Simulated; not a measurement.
# BiRbF6, LDA with spin-orbit coupling: a self-consistent calculation at fixed positions

Program: an electronic-structure code (development build), plane waves with its own PAW datasets. The cell matches entry 1527498 of the Crystallography Open Database, at 0.991 times its volume per atom.

## Input

Lengths are in Å, energies in eV and positions fractional. Keys for the starting density, mixing and convergence are left out.

```yaml
crystal:
  lattice:
    - [3.844744, 2.219761, 2.621994]
    - [-3.844744, 2.219761, 2.621994]
    - [0.0, -4.439532, 2.621994]
  atoms:
    - { symbol: Bi, position: [0.0, 0.0, 0.0] }
    - { symbol: Rb, position: [0.5, 0.5, 0.5] }
    - { symbol: F, position: [0.716, 0.789, 0.103] }
    - { symbol: F, position: [0.103, 0.716, 0.789] }
    - { symbol: F, position: [0.789, 0.103, 0.716] }
    - { symbol: F, position: [0.284, 0.211, 0.897] }
    - { symbol: F, position: [0.897, 0.284, 0.211] }
    - { symbol: F, position: [0.211, 0.897, 0.284] }
kpoints:
  mp_grid: { grid: [4, 4, 4], shift: [0.5, 0.5, 0.5] }
magnetization:
  noncollinear: true
  spin_orbit: true
scf:
  occupations: { method: fermi_dirac }
hamiltonian:
  pseudopotentials: { kind: paw_fr }
  xc: lda
basis:
  ecutwfc: 420
```

## Result

- Free energy: -20058.5327 eV per cell, -2507.3166 eV per atom (its zero depends on the PAW datasets)
- Energy extrapolated to zero smearing: -20058.5327 eV per cell
- Valence electrons: 66
- k-points at the start of the run: 12
- Spin: spinor wavefunctions, with every site's spin moment under 0.01 μB

Electrons near each atom are the smooth valence density's integral over a sphere (radii in Å: Bi 1.40, Rb 1.40, F 0.96). The spheres may overlap, only waves up to 11 Å⁻¹ are summed, and the values aren't ionic charges.

| Atom | Electrons |
|---|---|
| Bi 1 | 14.38 |
| Rb 2 | 7.42 |
| F 3 | 6.75 |
| F 4 | 6.75 |
| F 5 | 6.75 |
| F 6 | 6.75 |
| F 7 | 6.75 |
| F 8 | 6.75 |

Long-wave Fourier components of the smooth valence density, as its integral over the cell times exp(-iG·r), in electrons:

| h k l | d, Å | Re | Im |
|---|---|---|---|
| 0 0 1 | 5.082 | 15.5 | 0.00 |
| 0 1 0 | 5.082 | 15.5 | 0.00 |
| 1 0 0 | 5.082 | 15.5 | 0.00 |
| 1 0 -1 | 3.845 | 11.8 | 0.00 |
| 0 1 -1 | 3.845 | 11.8 | 0.00 |
| 1 -1 0 | 3.845 | 11.8 | 0.00 |
| 0 1 1 | 3.386 | 15.7 | 0.00 |
| 1 0 1 | 3.386 | 15.7 | 0.00 |
| 1 1 0 | 3.386 | 15.7 | 0.00 |
| 1 1 -1 | 3.066 | 10.4 | 0.00 |
| 1 -1 1 | 3.066 | 10.4 | 0.00 |
| 1 -1 -1 | 3.066 | 10.4 | 0.00 |
| 1 1 1 | 2.622 | -20.2 | 0.00 |
| 0 0 2 | 2.541 | -5.24 | 0.00 |

This state isn't known to be the ground state.
